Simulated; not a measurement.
# Co4Ti2Sn2Te4Bi2In, PBE: a self-consistent calculation at fixed positions

Program: an electronic-structure code (development build), plane waves with its own PAW datasets. The cell is a stack of two films. It was generated, and needn't be a real material.

## Input

Lengths are in Å, energies in eV and positions fractional. Keys for the starting density, mixing and convergence are left out.

```yaml
crystal:
  lattice:
    - [4.274485, -0.004751, 0.001383]
    - [-2.141357, 3.705272, 0.00169]
    - [0.006684, 0.013293, 20.636975]
  atoms:
    - { symbol: Co, position: [0.36403, 0.795964, 0.110263] }
    - { symbol: Co, position: [0.965701, 0.102629, 0.273006] }
    - { symbol: Co, position: [0.965404, 0.05074, 0.020353] }
    - { symbol: Co, position: [0.623403, 0.415856, 0.189369] }
    - { symbol: Ti, position: [0.91682, 0.06489, 0.144361] }
    - { symbol: Ti, position: [0.574758, 0.349458, 0.306217] }
    - { symbol: Sn, position: [0.67305, 0.402254, 0.060172] }
    - { symbol: Sn, position: [0.294481, 0.741388, 0.235089] }
    - { symbol: Te, position: [0.364101, 0.096041, 0.575084] }
    - { symbol: Te, position: [0.691615, 0.795062, 0.740085] }
    - { symbol: Bi, position: [0.363322, 0.120762, 0.833353] }
    - { symbol: Bi, position: [0.684708, 0.823717, 0.479189] }
    - { symbol: In, position: [0.014281, 0.471449, 0.655584] }
    - { symbol: Te, position: [0.068865, 0.48314, 0.915776] }
    - { symbol: Te, position: [0.038574, 0.428989, 0.400424] }
kpoints:
  mp_grid: { grid: [5, 5, 1], shift: [0.5, 0.5, 0.5] }
magnetization:
  spin_polarized: false
scf:
  occupations: { method: fermi_dirac }
  lower_state_search: "off"
hamiltonian:
  pseudopotentials: { kind: paw }
  xc: pbe
basis:
  ecutwfc: 420
```

## Result

- Free energy: -95863.1120 eV per cell, -6390.8741 eV per atom (its zero depends on the PAW datasets)
- Energy extrapolated to zero smearing: -95862.9291 eV per cell
- Valence electrons: 227
- k-points at the start of the run: 13
- Spin: not polarised

Electrons near each atom are the smooth valence density's integral over a sphere (radii in Å: Co 1.39, Ti 1.40, Sn 1.40, Te 1.40, Bi 1.40, In 1.40). The spheres may overlap, only waves up to 11 Å⁻¹ are summed, and the values aren't ionic charges.

| Atom | Electrons |
|---|---|
| Co 1 | 16.95 |
| Co 2 | 16.95 |
| Co 3 | 16.55 |
| Co 4 | 16.92 |
| Ti 5 | 11.29 |
| Ti 6 | 11.10 |
| Sn 7 | 12.54 |
| Sn 8 | 12.71 |
| Te 9 | 14.16 |
| Te 10 | 14.16 |
| Bi 11 | 12.78 |
| Bi 12 | 12.85 |
| In 13 | 11.48 |
| Te 14 | 14.12 |
| Te 15 | 14.24 |

Long-wave Fourier components of the smooth valence density, as its integral over the cell times exp(-iG·r), in electrons:

| h k l | d, Å | Re | Im |
|---|---|---|---|
| 0 0 1 | 20.637 | 22.3 | -41.5 |
| 0 0 2 | 10.319 | -15.6 | -24.5 |
| 0 0 3 | 6.879 | -8.64 | 0.93 |
| 0 0 4 | 5.159 | 4.77 | -5.70 |
| 0 0 5 | 4.127 | -5.67 | -18.0 |
| 1 -1 0 | 3.706 | -4.34 | 10.6 |
| 0 1 0 | 3.703 | 4.49 | -13.7 |
| 1 0 0 | 3.699 | 9.00 | 8.04 |
| 1 -1 -1 | 3.647 | -5.42 | -0.54 |
| 1 -1 1 | 3.647 | 7.45 | -1.80 |
| 0 1 1 | 3.646 | -6.50 | 1.00 |
| 0 1 -1 | 3.644 | 13.8 | -5.86 |
| 1 0 1 | 3.641 | 14.5 | -1.08 |
| 1 0 -1 | 3.640 | -3.07 | 0.13 |

This state isn't known to be the ground state.
